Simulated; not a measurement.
# Te4Se2La2, r2SCAN: a self-consistent calculation at fixed positions

Program: an electronic-structure code (development build), plane waves with its own PAW datasets. The cell is strained, with displaced atoms. It was generated, and needn't be a real material.

## Input

Lengths are in Å, energies in eV and positions fractional. Keys for the starting density, mixing and convergence are left out.

```yaml
crystal:
  lattice:
    - [4.331308, 0.002915, 0.009838]
    - [2.157034, -12.82437, 0.016159]
    - [-0.009866, 0.003812, -4.334686]
  atoms:
    - { symbol: Te, position: [0.927592, 0.125813, 0.7482] }
    - { symbol: Te, position: [0.057807, 0.860507, 0.251905] }
    - { symbol: Te, position: [0.543018, 0.857206, 0.768714] }
    - { symbol: Te, position: [0.429108, 0.13444, 0.233848] }
    - { symbol: Se, position: [0.298908, 0.410651, 0.770766] }
    - { symbol: Se, position: [0.727546, 0.583236, 0.241015] }
    - { symbol: La, position: [0.171002, 0.649778, 0.75353] }
    - { symbol: La, position: [0.871047, 0.359821, 0.259336] }
kpoints:
  mp_grid: { grid: [4, 2, 4], shift: [0.0, 0.5, 0.0] }
magnetization:
  spin_polarized: false
scf:
  occupations: { method: fermi_dirac, width: 0.0562 }
  lower_state_search: "off"
hamiltonian:
  pseudopotentials: { kind: paw }
  xc: r2scan
basis:
  ecutwfc: 500
```

## Result

- Free energy: -51476.0165 eV per cell, -6434.5021 eV per atom (its zero depends on the PAW datasets)
- Energy extrapolated to zero smearing: -51476.0129 eV per cell
- Valence electrons: 118
- k-points at the start of the run: 16
- Spin: not polarised

Electrons near each atom are the smooth valence density's integral over a sphere (radii in Å: Te 1.40, Se 1.40, La 1.40). The spheres may overlap, only waves up to 11 Å⁻¹ are summed, and the values aren't ionic charges.

| Atom | Electrons |
|---|---|
| Te 1 | 14.04 |
| Te 2 | 14.06 |
| Te 3 | 14.06 |
| Te 4 | 14.05 |
| Se 5 | 15.15 |
| Se 6 | 15.16 |
| La 7 | 8.10 |
| La 8 | 8.10 |

Long-wave Fourier components of the smooth valence density, as the integral over the cell of the density times exp(-iG·r), in electrons:

| h k l | d, Å | Re | Im |
|---|---|---|---|
| 0 1 0 | 12.826 | 1.31 | 1.25 |
| 0 2 0 | 6.413 | 2.09 | 0.24 |
| 0 0 1 | 4.335 | 4.58 | -0.09 |
| 0 3 0 | 4.275 | -26.5 | -5.08 |
| 1 0 0 | 4.272 | 1.07 | -1.46 |
| 1 1 0 | 4.270 | -3.84 | -0.47 |
| 0 1 -1 | 4.109 | -3.83 | -0.86 |
| 0 1 1 | 4.104 | 2.88 | 0.90 |
| 1 -1 0 | 3.866 | 5.95 | -1.08 |
| 1 2 0 | 3.862 | 11.6 | 1.51 |
| 0 2 -1 | 3.594 | 11.9 | 1.32 |
| 0 2 1 | 3.588 | -10.5 | -0.18 |
| 1 -2 0 | 3.312 | -16.1 | 3.08 |
| 1 3 0 | 3.307 | -12.5 | -0.81 |

This state isn't known to be the ground state.
